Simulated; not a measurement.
# Pb4Mg8, PBE: a self-consistent calculation at fixed positions

Program: an electronic-structure code (development build), plane waves with its own PAW datasets. The cell is disordered. It was generated, and needn't be a real material.

## Input

Lengths are in Å, energies in eV and positions fractional. Keys for the starting density, mixing and convergence are left out.

```yaml
crystal:
  lattice:
    - [8.475197, -0.125738, -1.232973]
    - [-0.710513, 6.29506, 0.266192]
    - [-0.588331, -0.148882, 6.291332]
  atoms:
    - { symbol: Pb, position: [0.451291, 0.868468, 0.343309] }
    - { symbol: Pb, position: [0.70525, 0.658838, 0.702688] }
    - { symbol: Pb, position: [0.679547, 0.346223, 0.287404] }
    - { symbol: Pb, position: [0.189779, 0.040074, 0.849396] }
    - { symbol: Mg, position: [0.023228, 0.652029, 0.051711] }
    - { symbol: Mg, position: [0.135697, 0.046722, 0.350546] }
    - { symbol: Mg, position: [0.460554, 0.250752, 0.636291] }
    - { symbol: Mg, position: [0.356282, 0.665126, 0.751131] }
    - { symbol: Mg, position: [0.006837, 0.4051, 0.629492] }
    - { symbol: Mg, position: [0.321014, 0.418841, 0.161884] }
    - { symbol: Mg, position: [0.789607, 0.827865, 0.275947] }
    - { symbol: Mg, position: [0.811508, 0.16521, 0.926915] }
kpoints:
  mp_grid: { grid: [2, 3, 3], shift: [0.0, 0.0, 0.5] }
magnetization:
  spin_polarized: false
scf:
  occupations: { method: fermi_dirac }
  lower_state_search: "off"
hamiltonian:
  pseudopotentials: { kind: paw }
  xc: pbe
basis:
  ecutwfc: 420
```

## Result

- Free energy: -63014.6726 eV per cell, -5251.2227 eV per atom (its zero depends on the PAW datasets)
- Energy extrapolated to zero smearing: -63014.5705 eV per cell
- Valence electrons: 136
- k-points at the start of the run: 10
- Spin: not polarised

Electrons near each atom are the smooth valence density's integral over a sphere (radii in Å: Pb 1.40, Mg 1.40). The spheres may overlap, only waves up to 11 Å⁻¹ are summed, and the values aren't ionic charges.

| Atom | Electrons |
|---|---|
| Pb 1 | 12.07 |
| Pb 2 | 12.07 |
| Pb 3 | 12.04 |
| Pb 4 | 12.07 |
| Mg 5 | 8.83 |
| Mg 6 | 8.85 |
| Mg 7 | 8.85 |
| Mg 8 | 8.82 |
| Mg 9 | 8.79 |
| Mg 10 | 8.86 |
| Mg 11 | 8.83 |
| Mg 12 | 8.77 |

Long-wave Fourier components of the smooth valence density, as the integral over the cell of the density times exp(-iG·r), in electrons:

| h k l | d, Å | Re | Im |
|---|---|---|---|
| 1 0 0 | 8.257 | -4.69 | -1.12 |
| 0 1 0 | 6.285 | -1.29 | 0.24 |
| 0 0 1 | 6.144 | -3.31 | -0.81 |
| 1 0 -1 | 5.593 | 9.11 | -7.79 |
| 1 -1 0 | 5.343 | 5.75 | -8.51 |
| 1 1 0 | 4.718 | 0.73 | -12.1 |
| 1 0 1 | 4.456 | 19.9 | -0.15 |
| 0 1 -1 | 4.398 | -1.73 | 7.78 |
| 0 1 1 | 4.389 | 1.30 | -6.67 |
| 1 -1 -1 | 4.367 | 0.60 | 1.38 |
| 2 0 0 | 4.128 | -11.6 | 2.45 |
| 1 1 -1 | 4.013 | -1.23 | 16.0 |
| 2 0 -1 | 3.870 | -10.1 | 2.15 |
| 1 -1 1 | 3.763 | -4.53 | 1.77 |

This state isn't known to be the ground state.
